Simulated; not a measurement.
# Al6Ni4La2, a composed functional: a self-consistent calculation at fixed positions

Program: an electronic-structure code (development build), plane waves with its own PAW datasets. The cell matches entry 2100793 of the Crystallography Open Database, at 1.026 times its volume per atom.

## Input

Lengths are in Å, energies in eV and positions fractional. Keys for the starting density, mixing and convergence are left out.

```yaml
crystal:
  lattice:
    - [5.130738, 3.951067, 0.0]
    - [5.130738, -3.951067, 0.0]
    - [0.0, 0.0, -5.182081]
  atoms:
    - { symbol: Al, position: [0.4758, 0.9178, 0.75] }
    - { symbol: Al, position: [0.5242, 0.0822, 0.25] }
    - { symbol: Al, position: [0.9178, 0.4758, 0.25] }
    - { symbol: Al, position: [0.0822, 0.5242, 0.75] }
    - { symbol: Ni, position: [0.2003, 0.2003, 0.0] }
    - { symbol: Ni, position: [0.7997, 0.7997, 0.5] }
    - { symbol: Ni, position: [0.7997, 0.7997, 0.0] }
    - { symbol: Ni, position: [0.2003, 0.2003, 0.5] }
    - { symbol: Al, position: [0.0601, 0.9399, 0.75] }
    - { symbol: Al, position: [0.9399, 0.0601, 0.25] }
    - { symbol: La, position: [0.6538, 0.3462, 0.75] }
    - { symbol: La, position: [0.3462, 0.6538, 0.25] }
kpoints:
  mp_grid: { grid: [3, 3, 4], shift: [0.5, 0.5, 0.5] }
magnetization:
  spin_polarized: false
scf:
  occupations: { method: fermi_dirac }
  lower_state_search: "off"
hamiltonian:
  pseudopotentials: { kind: paw }
  xc: { exchange: slater, correlation: pbe }
basis:
  ecutwfc: 420
```

## Result

- Free energy: -38001.3523 eV per cell, -3166.7794 eV per atom (its zero depends on the PAW datasets)
- Energy extrapolated to zero smearing: -38001.2429 eV per cell
- Valence electrons: 112
- k-points at the start of the run: 8
- Spin: not polarised

Electrons near each atom are the smooth valence density's integral over a sphere (radii in Å: Al 1.40, Ni 1.38, La 1.40). The spheres may overlap, only waves up to 11 Å⁻¹ are summed, and the values aren't ionic charges.

| Atom | Electrons |
|---|---|
| Al 1 | 2.29 |
| Al 2 | 2.29 |
| Al 3 | 2.29 |
| Al 4 | 2.29 |
| Ni 5 | 17.88 |
| Ni 6 | 17.88 |
| Ni 7 | 17.88 |
| Ni 8 | 17.88 |
| Al 9 | 2.38 |
| Al 10 | 2.38 |
| La 11 | 8.18 |
| La 12 | 8.18 |

Long-wave Fourier components of the smooth valence density, as the integral over the cell of the density times exp(-iG·r), in electrons:

| h k l | d, Å | Re | Im |
|---|---|---|---|
| 0 1 0 | 6.261 | 14.5 | 0.00 |
| 1 0 0 | 6.261 | 14.5 | 0.00 |
| 1 1 0 | 5.131 | -39.9 | 0.00 |
| 0 1 1 | 3.992 | 7.34 | 0.00 |
| 0 1 -1 | 3.992 | -7.34 | 0.00 |
| 1 0 1 | 3.992 | -7.34 | 0.00 |
| 1 0 -1 | 3.992 | 7.34 | 0.00 |
| 1 -1 0 | 3.951 | 54.0 | 0.00 |
| 1 -1 1 | 3.142 | 7.87 | 0.00 |
| 1 -1 -1 | 3.142 | -7.87 | 0.00 |
| 1 2 0 | 3.139 | -48.0 | 0.00 |
| 2 1 0 | 3.139 | -48.0 | 0.00 |
| 0 2 0 | 3.130 | -45.5 | 0.00 |
| 2 0 0 | 3.130 | -45.5 | 0.00 |

This state isn't known to be the ground state. Spin polarisation was switched off, and a magnetic state may lie much lower.
